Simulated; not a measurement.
# SbSe4GaCd, r2SCAN: a self-consistent calculation at fixed positions

Program: an electronic-structure code (development build), plane waves with its own PAW datasets. The cell is a crystal's, with a point defect. It was generated, and needn't be a real material.

## Input

Lengths are in Å, energies in eV and positions fractional. Keys for the starting density, mixing and convergence are left out.

```yaml
crystal:
  lattice:
    - [-0.15629, 5.28666, 0.055246]
    - [5.386472, -0.15629, 0.025406]
    - [2.590516, 2.511745, -5.241512]
  atoms:
    - { symbol: Sb, position: [0.745549, 0.241409, 0.52401] }
    - { symbol: Se, position: [0.395998, 0.467667, 0.704489] }
    - { symbol: Se, position: [0.566217, 0.080792, 0.290251] }
    - { symbol: Se, position: [0.893979, 0.830935, 0.722139] }
    - { symbol: Se, position: [0.14401, 0.61962, 0.289511] }
    - { symbol: Ga, position: [0.474943, 0.530303, 0.007913] }
    - { symbol: Cd, position: [0.999069, 0.997179, 0.99838] }
kpoints:
  mp_grid: { grid: [4, 4, 4], shift: [0.5, 0.5, 0.0] }
magnetization:
  spin_polarized: false
scf:
  occupations: { method: fermi_dirac }
  lower_state_search: "off"
hamiltonian:
  pseudopotentials: { kind: paw }
  xc: r2scan
basis:
  ecutwfc: 500
```

## Result

- Free energy: -40468.9302 eV per cell, -5781.2757 eV per atom (its zero depends on the PAW datasets)
- Energy extrapolated to zero smearing: -40468.8970 eV per cell
- Valence electrons: 112
- k-points at the start of the run: 32
- Spin: not polarised

Electrons near each atom are the smooth valence density's integral over a sphere (radii in Å: Sb 1.40, Se 1.40, Ga 1.40, Cd 1.40). The spheres may overlap, only waves up to 11 Å⁻¹ are summed, and the values aren't ionic charges.

| Atom | Electrons |
|---|---|
| Sb 1 | 13.52 |
| Se 2 | 15.34 |
| Se 3 | 15.25 |
| Se 4 | 15.40 |
| Se 5 | 15.42 |
| Ga 6 | 12.55 |
| Cd 7 | 18.93 |

Long-wave Fourier components of the smooth valence density, as its integral over the cell times exp(-iG·r), in electrons:

| h k l | d, Å | Re | Im |
|---|---|---|---|
| 0 0 1 | 5.281 | 3.20 | 1.65 |
| 0 1 0 | 4.813 | 1.90 | 2.42 |
| 0 1 1 | 4.774 | 2.86 | 4.65 |
| 1 0 0 | 4.762 | 1.48 | 5.04 |
| 1 0 1 | 4.683 | 1.32 | -6.26 |
| 1 -1 0 | 3.883 | 12.4 | 4.95 |
| 1 1 1 | 3.662 | 14.9 | 2.17 |
| 1 -1 -1 | 3.141 | 32.1 | -37.9 |
| 1 -1 1 | 3.117 | 32.7 | 41.7 |
| 1 1 0 | 3.040 | 31.4 | 39.8 |
| 1 1 2 | 2.979 | 30.2 | -42.8 |
| 0 1 -1 | 2.960 | 9.40 | 14.8 |
| 1 0 -1 | 2.958 | 12.2 | -12.0 |
| 0 1 2 | 2.932 | 6.25 | -9.47 |

This state isn't known to be the ground state.
